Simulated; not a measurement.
# Cr2Pb4O10, a composed functional: a self-consistent calculation at fixed positions

Program: an electronic-structure code (development build), plane waves with its own PAW datasets. The cell matches entry 1530438 of the Crystallography Open Database, at 1.022 times its volume per atom.

## Input

Lengths are in Å, energies in eV and positions fractional. Keys for the starting density, mixing and convergence are left out.

```yaml
crystal:
  lattice:
    - [0.0, 5.7247, 0.0]
    - [7.06043, -2.86235, 0.0]
    - [3.067071, 0.0, -6.509003]
  atoms:
    - { symbol: Cr, position: [0.1715, 0.343, 0.347] }
    - { symbol: Cr, position: [0.8285, 0.657, 0.653] }
    - { symbol: Pb, position: [0.5235, 0.047, 0.734] }
    - { symbol: Pb, position: [0.4765, 0.953, 0.266] }
    - { symbol: O, position: [0.4026, 0.3304, 0.2191] }
    - { symbol: O, position: [0.0722, 0.6696, 0.7809] }
    - { symbol: O, position: [0.5974, 0.6696, 0.7809] }
    - { symbol: O, position: [0.9278, 0.3304, 0.2191] }
    - { symbol: O, position: [0.2838, 0.5676, 0.3703] }
    - { symbol: O, position: [0.7162, 0.4324, 0.6297] }
    - { symbol: O, position: [0.25, 0.0, 0.0] }
    - { symbol: O, position: [0.75, 0.0, 0.0] }
    - { symbol: Pb, position: [0.1435, 0.287, 0.8925] }
    - { symbol: Pb, position: [0.8565, 0.713, 0.1075] }
    - { symbol: O, position: [0.0718, 0.1436, 0.5793] }
    - { symbol: O, position: [0.9282, 0.8564, 0.4207] }
kpoints:
  mp_grid: { grid: [4, 3, 3], shift: [0.0, 0.0, 0.0] }
magnetization:
  spin_polarized: false
scf:
  occupations: { method: fermi_dirac }
  lower_state_search: "off"
hamiltonian:
  pseudopotentials: { kind: paw }
  xc: { exchange: r2scan, correlation: pbe }
basis:
  ecutwfc: 500
```

## Result

- Free energy: -60126.7156 eV per cell, -3757.9197 eV per atom (its zero depends on the PAW datasets)
- Energy extrapolated to zero smearing: -60126.7156 eV per cell
- Valence electrons: 144
- k-points at the start of the run: 19
- Spin: not polarised

Electrons near each atom are the smooth valence density's integral over a sphere (radii in Å: Cr 1.40, Pb 1.40, O 0.95). The spheres may overlap, only waves up to 11 Å⁻¹ are summed, and the values aren't ionic charges.

| Atom | Electrons |
|---|---|
| Cr 1 | 16.55 |
| Cr 2 | 16.55 |
| Pb 3 | 11.82 |
| Pb 4 | 11.82 |
| O 5 | 5.69 |
| O 6 | 5.69 |
| O 7 | 5.69 |
| O 8 | 5.69 |
| O 9 | 5.71 |
| O 10 | 5.71 |
| O 11 | 5.70 |
| O 12 | 5.70 |
| Pb 13 | 11.77 |
| Pb 14 | 11.77 |
| O 15 | 5.68 |
| O 16 | 5.68 |

Long-wave Fourier components of the smooth valence density, as its integral over the cell times exp(-iG·r), in electrons:

| h k l | d, Å | Re | Im |
|---|---|---|---|
| 0 0 1 | 6.509 | -0.28 | 0.00 |
| 0 1 0 | 6.387 | 0.47 | 0.00 |
| 0 1 1 | 6.018 | 3.58 | 0.00 |
| 1 0 0 | 5.224 | 11.6 | 0.00 |
| 1 -1 0 | 5.224 | 11.6 | 0.00 |
| 1 0 1 | 4.473 | -16.9 | 0.00 |
| 1 -1 -1 | 4.473 | -16.9 | 0.00 |
| 0 1 -1 | 3.817 | 19.1 | 0.00 |
| 1 0 -1 | 3.766 | 13.7 | 0.00 |
| 1 -1 1 | 3.766 | 13.7 | 0.00 |
| 0 1 2 | 3.583 | 23.7 | 0.00 |
| 1 1 1 | 3.569 | 3.62 | 0.00 |
| 1 -2 -1 | 3.569 | 3.62 | 0.00 |
| 0 2 1 | 3.521 | 31.9 | 0.00 |

This state isn't known to be the ground state.
